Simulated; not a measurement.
# F8Cs2As2, PBE: a self-consistent calculation at fixed positions

Program: an electronic-structure code (development build), plane waves with its own PAW datasets. The cell is disordered. It was generated, and needn't be a real material.

## Input

Lengths are in Å, energies in eV and positions fractional. Keys for the starting density, mixing and convergence are left out.

```yaml
crystal:
  lattice:
    - [6.651198, 0.280624, -0.27706]
    - [0.031264, 6.611805, 0.017093]
    - [-0.25887, -0.316487, 5.96828]
  atoms:
    - { symbol: F, position: [0.797049, 0.464288, 0.527161] }
    - { symbol: F, position: [0.009221, 0.707702, 0.515453] }
    - { symbol: Cs, position: [0.417421, 0.273225, 0.707343] }
    - { symbol: Cs, position: [0.105993, 0.803319, 0.030672] }
    - { symbol: F, position: [0.96607, 0.114399, 0.623098] }
    - { symbol: F, position: [0.586243, 0.85774, 0.934458] }
    - { symbol: As, position: [0.676114, 0.799449, 0.568248] }
    - { symbol: As, position: [0.752186, 0.154751, 0.276393] }
    - { symbol: F, position: [0.570404, 0.54605, 0.305476] }
    - { symbol: F, position: [0.045085, 0.44022, 0.390413] }
    - { symbol: F, position: [0.313247, 0.820517, 0.529608] }
    - { symbol: F, position: [0.886788, 0.338051, 0.815195] }
kpoints:
  mp_grid: { grid: [3, 3, 3], shift: [0.0, 0.5, 0.0] }
magnetization:
  spin_polarized: false
scf:
  occupations: { method: fermi_dirac }
  lower_state_search: "off"
hamiltonian:
  pseudopotentials: { kind: paw }
  xc: pbe
basis:
  ecutwfc: 420
```

## Result

- Free energy: -27509.8237 eV per cell, -2292.4853 eV per atom (its zero depends on the PAW datasets)
- Energy extrapolated to zero smearing: -27509.6472 eV per cell
- Valence electrons: 104
- k-points at the start of the run: 14
- Spin: not polarised

Electrons near each atom are the smooth valence density's integral over a sphere (radii in Å: F 0.96, Cs 1.40, As 1.40). The spheres may overlap, only waves up to 11 Å⁻¹ are summed, and the values aren't ionic charges.

| Atom | Electrons |
|---|---|
| F 1 | 6.52 |
| F 2 | 6.53 |
| Cs 3 | 6.68 |
| Cs 4 | 6.67 |
| F 5 | 6.51 |
| F 6 | 6.57 |
| As 7 | 13.24 |
| As 8 | 13.25 |
| F 9 | 6.56 |
| F 10 | 6.50 |
| F 11 | 6.56 |
| F 12 | 6.50 |

Long-wave Fourier components of the smooth valence density, as its integral over the cell times exp(-iG·r), in electrons:

| h k l | d, Å | Re | Im |
|---|---|---|---|
| 1 0 0 | 6.632 | 5.96 | 27.6 |
| 0 1 0 | 6.598 | 0.50 | 7.08 |
| 0 0 1 | 5.953 | -32.4 | 3.47 |
| 1 1 0 | 4.780 | 2.40 | -8.42 |
| 1 0 -1 | 4.629 | -10.5 | -10.6 |
| 1 -1 0 | 4.581 | -13.2 | 10.6 |
| 0 1 -1 | 4.526 | 11.6 | -10.7 |
| 0 1 1 | 4.321 | 3.87 | -1.78 |
| 1 0 1 | 4.254 | -1.21 | -8.18 |
| 1 1 -1 | 3.913 | -3.95 | 19.6 |
| 1 -1 -1 | 3.677 | -2.18 | -7.35 |
| 1 -1 1 | 3.585 | 0.24 | 7.50 |
| 1 1 1 | 3.566 | 12.9 | -7.66 |
| 2 0 0 | 3.316 | 0.15 | -6.49 |

This state isn't known to be the ground state.
